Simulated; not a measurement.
# Sr2FeTiO6, PBE +U: a self-consistent calculation at fixed positions

Program: an electronic-structure code (development build), plane waves with its own PAW datasets. The cell is a known structure type with other elements put in, at an estimated volume. It was generated, and needn't be a real material.

## Input

Lengths are in Å, energies in eV and positions fractional. Keys for the starting density, mixing and convergence are left out.

```yaml
crystal:
  lattice:
    - [-2.79477468, 2.78839264, 3.93762891]
    - [2.78239652, -2.78839264, 3.93762891]
    - [2.79477468, 2.78839264, -3.93762891]
  atoms:
    - { symbol: Sr, position: [0.249, 0.751, 0.502] }
    - { symbol: Sr, position: [0.751, 0.249, 0.498] }
    - { symbol: Fe, position: [0.0, 0.0, 0.0], spin: 4.0 }
    - { symbol: Ti, position: [0.5, 0.5, 0.0], spin: 1.0 }
    - { symbol: O, position: [0.251, 0.288, 0.037] }
    - { symbol: O, position: [0.749, 0.712, 0.963] }
    - { symbol: O, position: [0.2023, 0.2323, 0.502] }
    - { symbol: O, position: [0.2697, 0.7677, 0.97] }
    - { symbol: O, position: [0.7977, 0.7677, 0.498] }
    - { symbol: O, position: [0.7303, 0.2323, 0.03] }
kpoints:
  mp_grid: { grid: [4, 4, 5], shift: [0.0, 0.5, 0.5] }
magnetization:
  spin_polarized: true
scf:
  occupations: { method: fermi_dirac }
hamiltonian:
  pseudopotentials: { kind: paw }
  xc: pbe
  hubbard:
    projectors: all-electron-ortho-atomic
    sites:
      - { species: Fe, l: d, u_eff: 5.66 }
      - { species: Ti, l: d, u_eff: 2.43 }
      - { species: O, l: p, u_eff: 0.0 }
    v: [{ species: [Fe, O], l: [d, p], v: 0.85, r_cut: 2.385 }]
basis:
  ecutwfc: 420
```

## Result

- Free energy: -17478.5356 eV per cell, -1747.8536 eV per atom (its zero depends on the PAW datasets)
- Energy extrapolated to zero smearing: -17478.4844 eV per cell
- Valence electrons: 84
- k-points at the start of the run: 40
- Spin: collinear
- Total spin moment of the cell: about 4.1 μB

Electrons near each atom are the smooth valence density's integral over a sphere (radii in Å: Sr 1.40, Fe 1.40, Ti 1.40, O 0.95). The spheres may overlap, only waves up to 11 Å⁻¹ are summed, and the values aren't ionic charges. The spin moments are the program's own, from other spheres that don't overlap.

| Atom | Electrons | Spin moment, μB |
|---|---|---|
| Sr 1 | 8.09 | 0.00 |
| Sr 2 | 8.09 | 0.00 |
| Fe 3 | 15.93 | 3.68 |
| Ti 4 | 11.76 | 0.09 |
| O 5 | 5.68 | -0.01 |
| O 6 | 5.68 | -0.01 |
| O 7 | 5.68 | -0.01 |
| O 8 | 5.68 | -0.01 |
| O 9 | 5.68 | -0.01 |
| O 10 | 5.68 | -0.01 |

Long-wave Fourier components of the smooth valence density, as its integral over the cell times exp(-iG·r), in electrons:

| h k l | d, Å | Re | Im |
|---|---|---|---|
| 1 0 -1 | 4.555 | -0.40 | 0.00 |
| 0 1 -1 | 4.551 | 6.00 | 0.00 |
| 1 0 0 | 4.551 | 6.00 | 0.00 |
| 0 1 0 | 4.548 | 4.04 | 0.00 |
| 0 0 1 | 3.943 | 18.8 | 0.00 |
| 1 -1 0 | 3.943 | 18.8 | 0.00 |
| 1 1 -1 | 3.938 | 17.4 | 0.00 |
| 1 -1 -1 | 2.789 | 16.6 | 0.00 |
| 1 -1 1 | 2.788 | 17.5 | 0.00 |
| 1 1 -2 | 2.788 | 16.7 | 0.00 |
| 2 0 -1 | 2.788 | 16.7 | 0.00 |
| 0 2 -1 | 2.785 | 18.0 | 0.00 |
| 1 1 0 | 2.785 | 18.0 | 0.00 |
| 1 0 -2 | 2.379 | 6.15 | 0.00 |

This state isn't known to be the ground state.
